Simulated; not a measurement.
# O6IrBa2Nd, a composed functional: a self-consistent calculation at fixed positions

Program: an electronic-structure code (development build), plane waves with its own PAW datasets. The cell is a known structure type with other elements put in, at an estimated volume. It was generated, and needn't be a real material.

## Input

Lengths are in Å, energies in eV and positions fractional. Keys for the starting density, mixing and convergence are left out.

```yaml
crystal:
  lattice:
    - [0.0, 4.288307, 4.288307]
    - [4.288307, 0.0, 4.288307]
    - [4.288307, 4.288307, 0.0]
  atoms:
    - { symbol: O, position: [0.718, 0.282, 0.282] }
    - { symbol: O, position: [0.282, 0.718, 0.282] }
    - { symbol: O, position: [0.282, 0.718, 0.718] }
    - { symbol: O, position: [0.718, 0.282, 0.718] }
    - { symbol: O, position: [0.282, 0.282, 0.718] }
    - { symbol: O, position: [0.718, 0.718, 0.282] }
    - { symbol: Ir, position: [0.5, 0.5, 0.5] }
    - { symbol: Ba, position: [0.25, 0.25, 0.25] }
    - { symbol: Ba, position: [0.75, 0.75, 0.75] }
    - { symbol: Nd, position: [0.0, 0.0, 0.0] }
kpoints:
  mp_grid: { grid: [4, 4, 4], shift: [0.0, 0.0, 0.0] }
magnetization:
  spin_polarized: false
scf:
  occupations: { method: fermi_dirac }
  lower_state_search: "off"
hamiltonian:
  pseudopotentials: { kind: paw }
  xc: { exchange: b88, correlation: pbe }
basis:
  ecutwfc: 420
```

## Result

- Free energy: -34696.3196 eV per cell, -3469.6320 eV per atom (its zero depends on the PAW datasets)
- Energy extrapolated to zero smearing: -34696.0424 eV per cell
- Valence electrons: 87
- k-points at the start of the run: 8
- Spin: not polarised

Electrons near each atom are the smooth valence density's integral over a sphere (radii in Å: O 0.95, Ir 1.40, Ba 1.40, Nd 1.40). The spheres may overlap, only waves up to 11 Å⁻¹ are summed, and the values aren't ionic charges.

| Atom | Electrons |
|---|---|
| O 1 | 5.72 |
| O 2 | 5.72 |
| O 3 | 5.72 |
| O 4 | 5.72 |
| O 5 | 5.72 |
| O 6 | 5.72 |
| Ir 7 | 17.57 |
| Ba 8 | 7.34 |
| Ba 9 | 7.34 |
| Nd 10 | 11.55 |

Long-wave Fourier components of the smooth valence density, as its integral over the cell times exp(-iG·r), in electrons:

| h k l | d, Å | Re | Im |
|---|---|---|---|
| 0 0 1 | 4.952 | -9.89 | 0.00 |
| 0 1 0 | 4.952 | -9.89 | 0.00 |
| 1 0 0 | 4.952 | -9.89 | 0.00 |
| 1 1 1 | 4.952 | -9.89 | 0.00 |
| 0 1 1 | 4.288 | 22.0 | 0.00 |
| 1 0 1 | 4.288 | 22.0 | 0.00 |
| 1 1 0 | 4.288 | 22.0 | 0.00 |
| 0 1 -1 | 3.032 | 15.7 | 0.00 |
| 1 0 -1 | 3.032 | 15.7 | 0.00 |
| 1 1 2 | 3.032 | 15.7 | 0.00 |
| 1 -1 0 | 3.032 | 15.7 | 0.00 |
| 1 2 1 | 3.032 | 15.7 | 0.00 |
| 2 1 1 | 3.032 | 15.7 | 0.00 |
| 0 1 2 | 2.586 | -1.62 | 0.00 |

This state isn't known to be the ground state.
